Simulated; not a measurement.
# Sr2H2I2, r2SCAN0: a self-consistent calculation at fixed positions

Program: an electronic-structure code (development build), plane waves with its own PAW datasets. The cell matches entry 9009184 of the Crystallography Open Database, at 1.015 times its volume per atom.

## Input

Lengths are in Å, energies in eV and positions fractional. Keys for the starting density, mixing and convergence are left out.

```yaml
crystal:
  lattice:
    - [4.392473, 0.0, 0.0]
    - [0.0, 4.392473, 0.0]
    - [0.0, 0.0, 8.491512]
  atoms:
    - { symbol: Sr, position: [0.0, 0.5, 0.2] }
    - { symbol: Sr, position: [0.5, 0.0, 0.8] }
    - { symbol: H, position: [0.0, 0.0, 0.0] }
    - { symbol: H, position: [0.5, 0.5, 0.0] }
    - { symbol: I, position: [0.0, 0.5, 0.7] }
    - { symbol: I, position: [0.5, 0.0, 0.3] }
kpoints:
  mp_grid: { grid: [3, 3, 1], shift: [0, 0, 0] }
magnetization:
  spin_polarized: false
scf:
  occupations: { method: fermi_dirac }
hamiltonian:
  pseudopotentials: { kind: paw }
  xc: r2scan0
basis:
  ecutwfc: 500
```

## Result

The hybrid ran on the mesh above. Its free energy and density were then corrected to a 4×4×2 mesh, by adding the change that an r2SCAN run showed between the two meshes.

- Free energy: -22205.2819 eV per cell, -3700.8803 eV per atom (its zero depends on the PAW datasets)
- Valence electrons: 56
- k-points at the start of the run: 3
- Spin: not polarised

Electrons near each atom are the smooth valence density's integral over a sphere (radii in Å: Sr 1.40, H 0.66, I 1.40). The spheres may overlap, only waves up to 11 Å⁻¹ are summed, and the values aren't ionic charges.

| Atom | Electrons |
|---|---|
| Sr 1 | 7.95 |
| Sr 2 | 7.95 |
| H 3 | 0.61 |
| H 4 | 0.61 |
| I 5 | 15.21 |
| I 6 | 15.21 |

Long-wave Fourier components of the smooth valence density, as its integral over the cell times exp(-iG·r), in electrons:

| h k l | d, Å | Re | Im |
|---|---|---|---|
| 0 0 1 | 8.492 | -2.21 | 0.00 |
| 0 0 2 | 4.246 | -29.0 | 0.00 |
| 0 1 1 | 3.901 | 0.00 | -12.1 |
| 0 1 -1 | 3.901 | 0.00 | 12.1 |
| 1 0 1 | 3.901 | 0.00 | 12.1 |
| 1 0 -1 | 3.901 | 0.00 | -12.1 |
| 1 1 0 | 3.106 | -28.7 | 0.00 |
| 1 -1 0 | 3.106 | -28.7 | 0.00 |
| 0 1 2 | 3.053 | 0.00 | 17.7 |
| 0 1 -2 | 3.053 | 0.00 | -17.7 |
| 1 0 2 | 3.053 | 0.00 | -17.7 |
| 1 0 -2 | 3.053 | 0.00 | 17.7 |
| 1 1 1 | 2.917 | 4.96 | 0.00 |
| 1 1 -1 | 2.917 | 4.96 | 0.00 |

This state isn't known to be the ground state.
